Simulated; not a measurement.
# B4Na4P8K8, r2SCAN: a self-consistent calculation at fixed positions

Program: an electronic-structure code (development build), plane waves with its own PAW datasets. The cell is strained, with displaced atoms. It was generated, and needn't be a real material.

## Input

Lengths are in Å, energies in eV and positions fractional. Keys for the starting density, mixing and convergence are left out.

```yaml
crystal:
  lattice:
    - [6.199744, 7.46667, -0.109465]
    - [6.29838, -2.571439, -0.026329]
    - [-0.010561, 2.596326, -10.374011]
  atoms:
    - { symbol: B, position: [0.248105, 0.754178, 0.998243] }
    - { symbol: B, position: [0.750226, 0.246335, 0.002538] }
    - { symbol: Na, position: [0.14455, 0.314745, 0.865331] }
    - { symbol: Na, position: [0.647319, 0.815502, 0.864307] }
    - { symbol: Na, position: [0.350625, 0.189343, 0.135854] }
    - { symbol: Na, position: [0.852993, 0.684797, 0.134392] }
    - { symbol: P, position: [0.238998, 0.070646, 0.373955] }
    - { symbol: P, position: [0.73688, 0.568018, 0.372642] }
    - { symbol: P, position: [0.263346, 0.426511, 0.627227] }
    - { symbol: P, position: [0.768927, 0.921987, 0.626305] }
    - { symbol: K, position: [0.009866, 0.845991, 0.81723] }
    - { symbol: K, position: [0.51072, 0.341916, 0.819673] }
    - { symbol: K, position: [0.493904, 0.650504, 0.179347] }
    - { symbol: K, position: [0.991599, 0.151575, 0.181483] }
    - { symbol: B, position: [0.247052, 0.25277, 0.500006] }
    - { symbol: B, position: [0.747398, 0.757151, 0.502101] }
    - { symbol: P, position: [0.170587, 0.585041, 0.090014] }
    - { symbol: P, position: [0.665959, 0.094687, 0.090377] }
    - { symbol: P, position: [0.32603, 0.910748, 0.913051] }
    - { symbol: P, position: [0.831709, 0.407647, 0.91229] }
    - { symbol: K, position: [0.089947, 0.673661, 0.409691] }
    - { symbol: K, position: [0.589444, 0.178496, 0.408756] }
    - { symbol: K, position: [0.40866, 0.825858, 0.593997] }
    - { symbol: K, position: [0.91201, 0.321823, 0.591426] }
kpoints:
  mp_grid: { grid: [2, 3, 2], shift: [0.5, 0.0, 0.5] }
magnetization:
  spin_polarized: false
scf:
  occupations: { method: gaussian, width: 0.0553 }
  lower_state_search: "off"
hamiltonian:
  pseudopotentials: { kind: paw }
  xc: r2scan
basis:
  ecutwfc: 500
```

## Result

- Free energy: -25006.5378 eV per cell, -1041.9391 eV per atom (its zero depends on the PAW datasets)
- Energy extrapolated to zero smearing: -25006.5378 eV per cell
- Valence electrons: 160
- k-points at the start of the run: 6
- Spin: not polarised

Electrons near each atom are the smooth valence density's integral over a sphere (radii in Å: B 1.15, Na 1.40, P 1.39, K 1.40). The spheres may overlap, only waves up to 11 Å⁻¹ are summed, and the values aren't ionic charges.

| Atom | Electrons |
|---|---|
| B 1 | 3.09 |
| B 2 | 3.10 |
| Na 3 | 8.29 |
| Na 4 | 8.27 |
| Na 5 | 8.29 |
| Na 6 | 8.28 |
| P 7 | 4.71 |
| P 8 | 4.62 |
| P 9 | 4.70 |
| P 10 | 4.75 |
| K 11 | 7.82 |
| K 12 | 7.82 |
| K 13 | 7.82 |
| K 14 | 7.82 |
| B 15 | 3.05 |
| B 16 | 3.01 |
| P 17 | 4.68 |
| P 18 | 4.78 |
| P 19 | 4.81 |
| P 20 | 4.72 |
| K 21 | 7.84 |
| K 22 | 7.84 |
| K 23 | 7.83 |
| K 24 | 7.84 |

Long-wave Fourier components of the smooth valence density, as its integral over the cell times exp(-iG·r), in electrons:

| h k l | d, Å | Re | Im |
|---|---|---|---|
| 0 0 1 | 10.352 | 11.5 | 0.08 |
| 1 0 0 | 8.996 | 0.48 | -0.17 |
| 1 0 1 | 7.755 | -0.04 | 0.43 |
| 0 1 0 | 6.406 | -0.15 | -0.68 |
| 1 1 0 | 6.273 | -15.1 | 0.15 |
| 1 0 -1 | 6.114 | -0.24 | -0.22 |
| 0 1 -1 | 5.880 | 0.34 | -0.83 |
| 1 1 1 | 5.386 | -2.59 | -0.29 |
| 1 1 -1 | 5.343 | 0.30 | -0.08 |
| 0 0 2 | 5.176 | 4.87 | -0.47 |
| 0 1 1 | 5.098 | -0.62 | 0.46 |
| 1 0 2 | 5.027 | 0.02 | -0.17 |
| 1 -1 1 | 4.587 | -0.38 | -0.53 |
| 1 -1 0 | 4.563 | 1.19 | -0.27 |

This state isn't known to be the ground state.
